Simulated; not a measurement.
# Si2PrRh2, r2SCAN: a self-consistent calculation at fixed positions

Program: an electronic-structure code (development build), plane waves with its own PAW datasets. The cell is a known structure type with other elements put in, at an estimated volume. It was generated, and needn't be a real material.

## Input

Lengths are in Å, energies in eV and positions fractional. Keys for the starting density, mixing and convergence are left out.

```yaml
crystal:
  lattice:
    - [0.0, 4.184339, 0.0]
    - [4.184339, 0.0, 0.0]
    - [2.092169, 2.092169, -4.823033]
  atoms:
    - { symbol: Si, position: [0.375, 0.375, 0.25] }
    - { symbol: Si, position: [0.625, 0.625, 0.75] }
    - { symbol: Pr, position: [0.0, 0.0, 0.0] }
    - { symbol: Rh, position: [0.75, 0.25, 0.5] }
    - { symbol: Rh, position: [0.25, 0.75, 0.5] }
kpoints:
  mp_grid: { grid: [5, 5, 4], shift: [0.5, 0.5, 0.5] }
magnetization:
  spin_polarized: false
scf:
  occupations: { method: fermi_dirac, width: 0.1075 }
  lower_state_search: standard
hamiltonian:
  pseudopotentials: { kind: paw }
  xc: r2scan
basis:
  ecutwfc: 500
```

## Result

- Free energy: -21061.8067 eV per cell, -4212.3613 eV per atom (its zero depends on the PAW datasets)
- Energy extrapolated to zero smearing: -21061.6262 eV per cell
- Valence electrons: 55
- k-points at the start of the run: 30
- Spin: not polarised

Electrons near each atom are the smooth valence density's integral over a sphere (radii in Å: Si 1.40, Pr 1.40, Rh 1.40). The spheres may overlap, only waves up to 11 Å⁻¹ are summed, and the values aren't ionic charges.

| Atom | Electrons |
|---|---|
| Si 1 | 3.84 |
| Si 2 | 3.84 |
| Pr 3 | 10.40 |
| Rh 4 | 16.55 |
| Rh 5 | 16.55 |

Long-wave Fourier components of the smooth valence density, as its integral over the cell times exp(-iG·r), in electrons:

| h k l | d, Å | Re | Im |
|---|---|---|---|
| 0 0 1 | 4.823 | -19.1 | 0.00 |
| 0 1 0 | 3.839 | 4.84 | 0.00 |
| 0 1 1 | 3.839 | 4.84 | 0.00 |
| 1 0 0 | 3.839 | 4.84 | 0.00 |
| 1 0 1 | 3.839 | 4.84 | 0.00 |
| 1 1 1 | 2.959 | -13.8 | 0.00 |
| 1 -1 0 | 2.959 | -13.8 | 0.00 |
| 0 1 2 | 2.550 | 5.06 | 0.00 |
| 0 1 -1 | 2.550 | 5.06 | 0.00 |
| 1 0 2 | 2.550 | 5.06 | 0.00 |
| 1 0 -1 | 2.550 | 5.06 | 0.00 |
| 1 1 0 | 2.522 | 22.2 | 0.00 |
| 1 -1 1 | 2.522 | 22.2 | 0.00 |
| 1 -1 -1 | 2.522 | 22.2 | 0.00 |

This state isn't known to be the ground state.
